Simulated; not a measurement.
# Cl8Cu2Na4, r2SCAN: a self-consistent calculation at fixed positions

Program: an electronic-structure code (development build), plane waves with its own PAW datasets. The cell is a known structure type with other elements put in, then strained and with its atoms displaced. It was generated, and needn't be a real material.

## Input

Lengths are in Å, energies in eV and positions fractional. Keys for the starting density, mixing and convergence are left out.

```yaml
crystal:
  lattice:
    - [-0.033752, 6.574423, -0.088344]
    - [7.081912, -3.323636, -0.018776]
    - [0.058248, 0.088221, -6.438396]
  atoms:
    - { symbol: Cl, position: [0.124847, 0.284903, 0.008567] }
    - { symbol: Cl, position: [0.333295, 0.698807, 0.507758] }
    - { symbol: Cl, position: [0.872339, 0.718577, 0.999615] }
    - { symbol: Cl, position: [0.669047, 0.309742, 0.494007] }
    - { symbol: Cl, position: [0.26203, 0.001116, 0.785254] }
    - { symbol: Cl, position: [0.248978, 0.972764, 0.273517] }
    - { symbol: Cl, position: [0.747429, 0.986516, 0.237487] }
    - { symbol: Cl, position: [0.765314, 0.01527, 0.707972] }
    - { symbol: Cu, position: [0.974327, 0.005491, 0.028102] }
    - { symbol: Cu, position: [0.527695, 0.990992, 0.509691] }
    - { symbol: Na, position: [0.363395, 0.70346, 0.985994] }
    - { symbol: Na, position: [0.120245, 0.259989, 0.493493] }
    - { symbol: Na, position: [0.625301, 0.288054, 0.009223] }
    - { symbol: Na, position: [0.856852, 0.677029, 0.498177] }
kpoints:
  mp_grid: { grid: [3, 3, 3], shift: [0.0, 0.0, 0.5] }
magnetization:
  spin_polarized: false
scf:
  occupations: { method: fermi_dirac }
  lower_state_search: "off"
hamiltonian:
  pseudopotentials: { kind: paw }
  xc: r2scan
basis:
  ecutwfc: 500
```

## Result

- Free energy: -27900.9547 eV per cell, -1992.9253 eV per atom (its zero depends on the PAW datasets)
- Energy extrapolated to zero smearing: -27900.8799 eV per cell
- Valence electrons: 130
- k-points at the start of the run: 14
- Spin: not polarised

Electrons near each atom are the smooth valence density's integral over a sphere (radii in Å: Cl 1.28, Cu 1.40, Na 1.40). The spheres may overlap, only waves up to 11 Å⁻¹ are summed, and the values aren't ionic charges.

| Atom | Electrons |
|---|---|
| Cl 1 | 6.46 |
| Cl 2 | 6.37 |
| Cl 3 | 6.38 |
| Cl 4 | 6.30 |
| Cl 5 | 6.30 |
| Cl 6 | 6.32 |
| Cl 7 | 6.61 |
| Cl 8 | 6.52 |
| Cu 9 | 19.77 |
| Cu 10 | 19.43 |
| Na 11 | 8.12 |
| Na 12 | 8.15 |
| Na 13 | 8.11 |
| Na 14 | 8.16 |

Long-wave Fourier components of the smooth valence density, as its integral over the cell times exp(-iG·r), in electrons:

| h k l | d, Å | Re | Im |
|---|---|---|---|
| 0 1 0 | 7.064 | 45.2 | 0.54 |
| 0 0 1 | 6.436 | -1.05 | -2.71 |
| 1 -1 0 | 5.984 | -1.99 | 6.20 |
| 1 0 0 | 5.935 | 2.51 | 6.26 |
| 0 1 1 | 4.801 | 0.28 | -2.94 |
| 0 1 -1 | 4.715 | 0.90 | 1.14 |
| 1 0 1 | 4.435 | 25.2 | -6.97 |
| 1 -1 1 | 4.420 | 28.0 | -4.98 |
| 1 -1 -1 | 4.345 | 28.7 | 3.47 |
| 1 0 -1 | 4.295 | 22.4 | 1.72 |
| 1 -2 0 | 3.848 | -0.44 | 12.6 |
| 1 1 0 | 3.809 | 2.58 | 0.84 |
| 0 2 0 | 3.532 | 9.59 | -2.92 |
| 1 1 1 | 3.322 | 38.7 | 0.70 |

This state isn't known to be the ground state.
